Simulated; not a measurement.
# Ni5Gd, PBE +U: a self-consistent calculation at fixed positions

Program: an electronic-structure code (development build), plane waves with its own PAW datasets. The cell matches entry 1523401 of the Crystallography Open Database, at 1.037 times its volume per atom.

## Input

Lengths are in Å, energies in eV and positions fractional. Keys for the starting density, mixing and convergence are left out.

```yaml
crystal:
  lattice:
    - [4.96841571, 0.0, 0.0]
    - [-2.48420786, 4.30277553, 0.0]
    - [0.0, 0.0, 4.01299008]
  atoms:
    - { symbol: Ni, position: [0.3333, 0.6667, 0.0] }
    - { symbol: Ni, position: [0.6666, 0.3333, 0.0] }
    - { symbol: Gd, position: [0.0, 0.0, 0.0] }
    - { symbol: Ni, position: [0.5, 0.0, 0.5] }
    - { symbol: Ni, position: [0.5, 0.5, 0.5] }
    - { symbol: Ni, position: [0.0, 0.5, 0.5] }
kpoints:
  mp_grid: { grid: [4, 4, 5], shift: [0.0, 0.0, 0.0] }
magnetization:
  spin_polarized: true
scf:
  occupations: { method: fermi_dirac }
hamiltonian:
  pseudopotentials: { kind: paw }
  xc: pbe
  hubbard: { projectors: atomic, sites: [{ species: Gd, l: f, u_eff: 7.46 }] }
basis:
  ecutwfc: 420
```

## Result

- Free energy: -38532.5449 eV per cell, -6422.0908 eV per atom (its zero depends on the PAW datasets)
- Energy extrapolated to zero smearing: -38532.4260 eV per cell
- Valence electrons: 108
- k-points at the start of the run: 21
- Spin: collinear
- Total spin moment of the cell: about 5.5 μB

Electrons near each atom are the smooth valence density's integral over a sphere (radii in Å: Ni 1.38, Gd 1.40). The spheres may overlap, only waves up to 11 Å⁻¹ are summed, and the values aren't ionic charges. The spin moments are the program's own, from other spheres that don't overlap.

| Atom | Electrons | Spin moment, μB |
|---|---|---|
| Ni 1 | 17.82 | -0.36 |
| Ni 2 | 17.82 | -0.36 |
| Gd 3 | 15.68 | 7.09 |
| Ni 4 | 17.88 | -0.42 |
| Ni 5 | 17.87 | -0.42 |
| Ni 6 | 17.87 | -0.42 |

Eigenvalues of the Hubbard occupation matrices (spin up; spin down):

- Gd 3 4f: 1.00 1.00 1.00 1.00 1.00 1.00 1.00; 0.00 0.00 0.00 0.00 0.00 0.01 0.01

Long-wave Fourier components of the smooth valence density, as its integral over the cell times exp(-iG·r), in electrons:

| h k l | d, Å | Re | Im |
|---|---|---|---|
| 0 1 0 | 4.303 | -17.8 | 0.00 |
| 1 0 0 | 4.303 | -17.8 | 0.00 |
| 1 -1 0 | 4.303 | -17.8 | 0.00 |
| 0 0 1 | 4.013 | -2.39 | 0.00 |
| 0 1 1 | 2.935 | 10.2 | 0.00 |
| 0 1 -1 | 2.935 | 10.2 | 0.00 |
| 1 0 1 | 2.935 | 10.2 | 0.00 |
| 1 0 -1 | 2.935 | 10.2 | 0.00 |
| 1 -1 1 | 2.935 | 10.2 | 0.00 |
| 1 -1 -1 | 2.935 | 10.2 | 0.00 |
| 1 1 0 | 2.484 | 20.8 | 0.01 |
| 1 -2 0 | 2.484 | 20.8 | 0.01 |
| 2 -1 0 | 2.484 | 20.8 | 0.02 |
| 0 2 0 | 2.151 | 29.3 | 0.00 |

This state isn't known to be the ground state.
